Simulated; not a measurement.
# SrP2, PBE: a self-consistent calculation at fixed positions

Program: an electronic-structure code (development build), plane waves with its own PAW datasets. The cell is a known structure type with other elements put in, then strained and with its atoms displaced. It was generated, and needn't be a real material.

## Input

Lengths are in Å, energies in eV and positions fractional. Keys for the starting density, mixing and convergence are left out.

```yaml
crystal:
  lattice:
    - [0.026033, 3.085252, 3.024371]
    - [3.052156, -0.012132, 3.062535]
    - [3.034453, 3.105714, 0.005571]
  atoms:
    - { symbol: Sr, position: [0.0055, 0.987335, 0.998632] }
    - { symbol: P, position: [0.262887, 0.230418, 0.243039] }
    - { symbol: P, position: [0.749727, 0.742713, 0.791026] }
kpoints:
  mp_grid: { grid: [5, 5, 5], shift: [0.5, 0.0, 0.0] }
magnetization:
  spin_polarized: false
scf:
  occupations: { method: fermi_dirac }
  lower_state_search: "off"
hamiltonian:
  pseudopotentials: { kind: paw }
  xc: pbe
basis:
  ecutwfc: 420
```

## Result

- Free energy: -5053.2893 eV per cell, -1684.4298 eV per atom (its zero depends on the PAW datasets)
- Energy extrapolated to zero smearing: -5053.2598 eV per cell
- Valence electrons: 20
- k-points at the start of the run: 63
- Spin: not polarised

Electrons near each atom are the smooth valence density's integral over a sphere (radii in Å: Sr 1.40, P 1.39). The spheres may overlap, only waves up to 11 Å⁻¹ are summed, and the values aren't ionic charges.

| Atom | Electrons |
|---|---|
| Sr 1 | 8.65 |
| P 2 | 4.43 |
| P 3 | 4.44 |

Long-wave Fourier components of the smooth valence density, as its integral over the cell times exp(-iG·r), in electrons:

| h k l | d, Å | Re | Im |
|---|---|---|---|
| 0 1 0 | 3.556 | 5.79 | 0.46 |
| 1 1 1 | 3.538 | 4.88 | 0.35 |
| 0 0 1 | 3.528 | 6.27 | -0.02 |
| 1 0 0 | 3.497 | 5.31 | -0.18 |
| 1 0 1 | 3.101 | 1.17 | 0.42 |
| 1 1 0 | 3.040 | 1.14 | 0.06 |
| 0 1 1 | 3.030 | 1.17 | 0.50 |
| 0 1 -1 | 2.183 | 3.91 | 0.42 |
| 1 1 2 | 2.170 | 3.78 | -0.02 |
| 1 -1 0 | 2.164 | 3.82 | -0.45 |
| 1 2 1 | 2.162 | 3.77 | 0.38 |
| 2 1 1 | 2.160 | 3.75 | -0.07 |
| 1 0 -1 | 2.131 | 3.65 | -0.04 |
| 1 -1 1 | 1.869 | 1.89 | -0.19 |

This state isn't known to be the ground state.
